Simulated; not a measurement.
# Al2LaS2, PBE: a self-consistent calculation at fixed positions

Program: an electronic-structure code (development build), plane waves with its own PAW datasets. The cell is a known structure type with other elements put in, at an estimated volume. It was generated, and needn't be a real material.

## Input

Lengths are in Å, energies in eV and positions fractional. Keys for the starting density, mixing and convergence are left out.

```yaml
crystal:
  lattice:
    - [0.0, 4.506403, 0.0]
    - [4.506403, 0.0, 0.0]
    - [2.253201, 2.253201, -5.782622]
  atoms:
    - { symbol: Al, position: [0.75, 0.25, 0.5] }
    - { symbol: Al, position: [0.25, 0.75, 0.5] }
    - { symbol: La, position: [0.0, 0.0, 0.0] }
    - { symbol: S, position: [0.378, 0.378, 0.244] }
    - { symbol: S, position: [0.622, 0.622, 0.756] }
kpoints:
  mp_grid: { grid: [4, 4, 3], shift: [0.0, 0.0, 0.5] }
magnetization:
  spin_polarized: false
scf:
  occupations: { method: fermi_dirac }
  lower_state_search: "off"
hamiltonian:
  pseudopotentials: { kind: paw }
  xc: pbe
basis:
  ecutwfc: 420
```

## Result

- Free energy: -9130.4027 eV per cell, -1826.0805 eV per atom (its zero depends on the PAW datasets)
- Energy extrapolated to zero smearing: -9130.3145 eV per cell
- Valence electrons: 29
- k-points at the start of the run: 17
- Spin: not polarised

Electrons near each atom are the smooth valence density's integral over a sphere (radii in Å: Al 1.40, La 1.40, S 1.32). The spheres may overlap, only waves up to 11 Å⁻¹ are summed, and the values aren't ionic charges.

| Atom | Electrons |
|---|---|
| Al 1 | 1.85 |
| Al 2 | 1.85 |
| La 3 | 8.12 |
| S 4 | 5.21 |
| S 5 | 5.21 |

Long-wave Fourier components of the smooth valence density, as its integral over the cell times exp(-iG·r), in electrons:

| h k l | d, Å | Re | Im |
|---|---|---|---|
| 0 0 1 | 5.783 | 4.49 | 0.00 |
| 0 1 1 | 4.199 | 0.50 | 0.00 |
| 1 0 1 | 4.199 | 0.50 | 0.00 |
| 0 1 0 | 4.199 | 0.49 | 0.00 |
| 1 0 0 | 4.199 | 0.49 | 0.00 |
| 1 1 1 | 3.187 | 8.97 | 0.00 |
| 1 -1 0 | 3.187 | 8.99 | 0.00 |
| 0 1 2 | 2.929 | 7.09 | 0.00 |
| 0 1 -1 | 2.929 | 7.09 | 0.00 |
| 1 0 2 | 2.929 | 7.09 | 0.00 |
| 1 0 -1 | 2.929 | 7.09 | 0.00 |
| 0 0 2 | 2.891 | -0.50 | 0.00 |
| 1 1 0 | 2.791 | 4.24 | 0.00 |
| 1 1 2 | 2.791 | 4.25 | 0.00 |

This state isn't known to be the ground state.
